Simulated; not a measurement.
# Sc3RuNC3, PBE: a self-consistent calculation at fixed positions

Program: an electronic-structure code (development build), plane waves with its own PAW datasets. The cell is a crystal's, with a point defect. It was generated, and needn't be a real material.

## Input

Lengths are in Å, energies in eV and positions fractional. Keys for the starting density, mixing and convergence are left out.

```yaml
crystal:
  lattice:
    - [0.003122, 4.471678, 0.010498]
    - [3.334154, 0.002303, -0.007083]
    - [1.681884, 2.222509, -6.194893]
  atoms:
    - { symbol: Sc, position: [0.499214, 0.997446, 0.977154] }
    - { symbol: Sc, position: [0.193919, 0.168191, 0.634569] }
    - { symbol: Sc, position: [0.810105, 0.771851, 0.39172] }
    - { symbol: Ru, position: [0.016758, 0.518662, 0.002746] }
    - { symbol: "N", position: [0.543652, 0.3575, 0.250439] }
    - { symbol: C, position: [0.218162, 0.408205, 0.244152] }
    - { symbol: C, position: [0.444891, 0.627636, 0.747352] }
    - { symbol: C, position: [0.779829, 0.63215, 0.726083] }
kpoints:
  mp_grid: { grid: [4, 6, 3], shift: [0.0, 0.5, 0.5] }
magnetization:
  spin_polarized: false
scf:
  occupations: { method: gaussian, width: 0.0108 }
  lower_state_search: "off"
hamiltonian:
  pseudopotentials: { kind: paw }
  xc: pbe
basis:
  ecutwfc: 420
```

## Result

- Free energy: -13426.7742 eV per cell, -1678.3468 eV per atom (its zero depends on the PAW datasets)
- Energy extrapolated to zero smearing: -13426.7740 eV per cell
- Valence electrons: 66
- k-points at the start of the run: 36
- Spin: not polarised

Electrons near each atom are the smooth valence density's integral over a sphere (radii in Å: Sc 1.40, Ru 1.40, N 1.02, C 1.06). The spheres may overlap, only waves up to 11 Å⁻¹ are summed, and the values aren't ionic charges.

| Atom | Electrons |
|---|---|
| Sc 1 | 10.03 |
| Sc 2 | 9.90 |
| Sc 3 | 9.88 |
| Ru 4 | 15.55 |
| N 5 | 5.00 |
| C 6 | 4.08 |
| C 7 | 4.25 |
| C 8 | 4.10 |

Long-wave Fourier components of the smooth valence density, as its integral over the cell times exp(-iG·r), in electrons:

| h k l | d, Å | Re | Im |
|---|---|---|---|
| 0 0 1 | 6.197 | 9.38 | 1.25 |
| 1 0 0 | 4.213 | 4.41 | -1.37 |
| 1 0 1 | 4.200 | 6.59 | -2.87 |
| 0 1 1 | 3.223 | -5.33 | 3.53 |
| 0 1 0 | 3.216 | -6.95 | 1.80 |
| 0 0 2 | 3.098 | 6.18 | 0.46 |
| 1 0 -1 | 3.042 | -5.34 | -2.20 |
| 1 0 2 | 3.027 | -3.00 | -1.31 |
| 1 1 1 | 2.675 | 2.85 | 1.55 |
| 1 -1 0 | 2.671 | 0.89 | -2.92 |
| 0 1 2 | 2.600 | -6.60 | 3.76 |
| 0 1 -1 | 2.589 | -5.67 | -3.59 |
| 1 -1 -1 | 2.458 | -19.3 | 1.54 |
| 1 1 2 | 2.456 | -21.0 | -0.35 |

This state isn't known to be the ground state.
